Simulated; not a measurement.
# BO2Nb, PBE: a self-consistent calculation at fixed positions

Program: an electronic-structure code (development build), plane waves with its own PAW datasets. The system is an isolated atom, molecule or cluster in a periodic box.

## Input

Lengths are in Å, energies in eV and positions fractional. Keys for the starting density, mixing and convergence are left out.

```yaml
crystal:
  lattice:
    - [14.985549, 0.0, 0.0]
    - [0.0, 14.985549, 0.0]
    - [0.0, 0.0, 14.985549]
  atoms:
    - { symbol: B, position: [0.5, 0.5, 0.5] }
    - { symbol: O, position: [0.440993451, 0.426179169, 0.581214112] }
    - { symbol: Nb, position: [0.344497866, 0.452179174, 0.64348783], spin: 1 }
    - { symbol: O, position: [0.299862685, 0.522094866, 0.568874158] }
kpoints:
  mp_grid: { grid: [1, 1, 1], shift: [0.0, 0.0, 0.0] }
magnetization:
  spin_polarized: true
scf:
  occupations: { method: gaussian, width: 0.0737 }
hamiltonian:
  pseudopotentials: { kind: paw }
  xc: pbe
basis:
  ecutwfc: 420
```

## Result

- Free energy: -5835.7163 eV per cell, -1458.9291 eV per atom (its zero depends on the PAW datasets)
- Energy extrapolated to zero smearing: -5835.7163 eV per cell
- Valence electrons: 28
- k-points at the start of the run: 1
- Spin: collinear
- Total spin moment of the cell: about 2.0 μB

Electrons near each atom are the smooth valence density's integral over a sphere (radii in Å: B 1.15, O 0.95, Nb 1.40). The spheres may overlap, only waves up to 11 Å⁻¹ are summed, and the values aren't ionic charges. The spin moments are the program's own, from other spheres that don't overlap.

| Atom | Electrons | Spin moment, μB |
|---|---|---|
| B 1 | 1.97 | 0.13 |
| O 2 | 5.71 | -0.04 |
| Nb 3 | 12.53 | 0.33 |
| O 4 | 5.75 | -0.06 |

Long-wave Fourier components of the smooth valence density, as its integral over the cell times exp(-iG·r), in electrons:

| h k l | d, Å | Re | Im |
|---|---|---|---|
| 0 0 1 | 14.986 | -21.4 | 15.1 |
| 0 1 0 | 14.986 | -26.0 | -5.43 |
| 1 0 0 | 14.986 | -17.3 | -18.2 |
| 0 1 1 | 10.596 | 23.6 | -10.2 |
| 0 1 -1 | 10.596 | 16.3 | 17.7 |
| 1 0 1 | 10.596 | 24.6 | 4.59 |
| 1 0 -1 | 10.596 | 2.32 | 22.0 |
| 1 1 0 | 10.596 | 12.9 | 21.2 |
| 1 -1 0 | 10.596 | 19.0 | 12.8 |
| 1 1 1 | 8.652 | -23.5 | -9.91 |
| 1 1 -1 | 8.652 | 2.43 | -21.2 |
| 1 -1 1 | 8.652 | -22.1 | 0.92 |
| 1 -1 -1 | 8.652 | -6.48 | -19.7 |
| 0 0 2 | 7.493 | 6.95 | -20.4 |

This state isn't known to be the ground state.
